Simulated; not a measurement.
# In3Tm, PBE +U: a self-consistent calculation at fixed positions

Program: an electronic-structure code (development build), plane waves with its own PAW datasets. The cell matches entry 1539395 of the Crystallography Open Database, at 0.976 times its volume per atom.

## Input

Lengths are in Å, energies in eV and positions fractional. Keys for the starting density, mixing and convergence are left out.

```yaml
crystal:
  lattice:
    - [4.512081, 0.0, 0.0]
    - [0.0, 4.512081, 0.0]
    - [0.0, 0.0, 4.512081]
  atoms:
    - { symbol: In, position: [0.0, 0.5, 0.5] }
    - { symbol: In, position: [0.5, 0.0, 0.5] }
    - { symbol: In, position: [0.5, 0.5, 0.0] }
    - { symbol: Tm, position: [0.0, 0.0, 0.0] }
kpoints:
  mp_grid: { grid: [4, 4, 4], shift: [0.5, 0.5, 0.5] }
magnetization:
  spin_polarized: false
scf:
  occupations: { method: cold, width: 0.1043 }
hamiltonian:
  pseudopotentials: { kind: paw }
  xc: pbe
  hubbard:
    projectors: all-electron-ortho-atomic
    sites: [{ species: Tm, l: f, u: 5.42, j: 0.46 }]
basis:
  ecutwfc: 420
```

## Result

- Free energy: -29704.0315 eV per cell, -7426.0079 eV per atom (its zero depends on the PAW datasets)
- Energy extrapolated to zero smearing: -29704.0300 eV per cell
- Valence electrons: 62
- k-points at the start of the run: 32 (the crystal's symmetry wasn't imposed)
- Spin: not polarised

Electrons near each atom are the smooth valence density's integral over a sphere (radii in Å: In 1.40, Tm 1.40). The spheres may overlap, only waves up to 11 Å⁻¹ are summed, and the values aren't ionic charges.

| Atom | Electrons |
|---|---|
| In 1 | 11.54 |
| In 2 | 11.54 |
| In 3 | 11.53 |
| Tm 4 | 21.04 |

Eigenvalues of the Hubbard occupation matrices (for one spin):

- Tm 4 4f: 0.41 0.99 0.99 0.99 0.99 1.00 1.00

Long-wave Fourier components of the smooth valence density, as its integral over the cell times exp(-iG·r), in electrons:

| h k l | d, Å | Re | Im |
|---|---|---|---|
| 0 0 1 | 4.512 | 9.08 | 0.00 |
| 0 1 0 | 4.512 | 9.08 | 0.00 |
| 1 0 0 | 4.512 | 9.09 | 0.00 |
| 0 1 1 | 3.191 | 8.34 | 0.00 |
| 0 1 -1 | 3.191 | 8.34 | 0.00 |
| 1 0 1 | 3.191 | 8.33 | 0.00 |
| 1 0 -1 | 3.191 | 8.34 | 0.00 |
| 1 1 0 | 3.191 | 8.33 | 0.00 |
| 1 -1 0 | 3.191 | 8.33 | 0.00 |
| 1 1 1 | 2.605 | 34.1 | 0.00 |
| 1 1 -1 | 2.605 | 34.1 | 0.00 |
| 1 -1 1 | 2.605 | 34.1 | 0.00 |
| 1 -1 -1 | 2.605 | 34.1 | 0.00 |
| 0 0 2 | 2.256 | 29.7 | 0.00 |

This state isn't known to be the ground state.
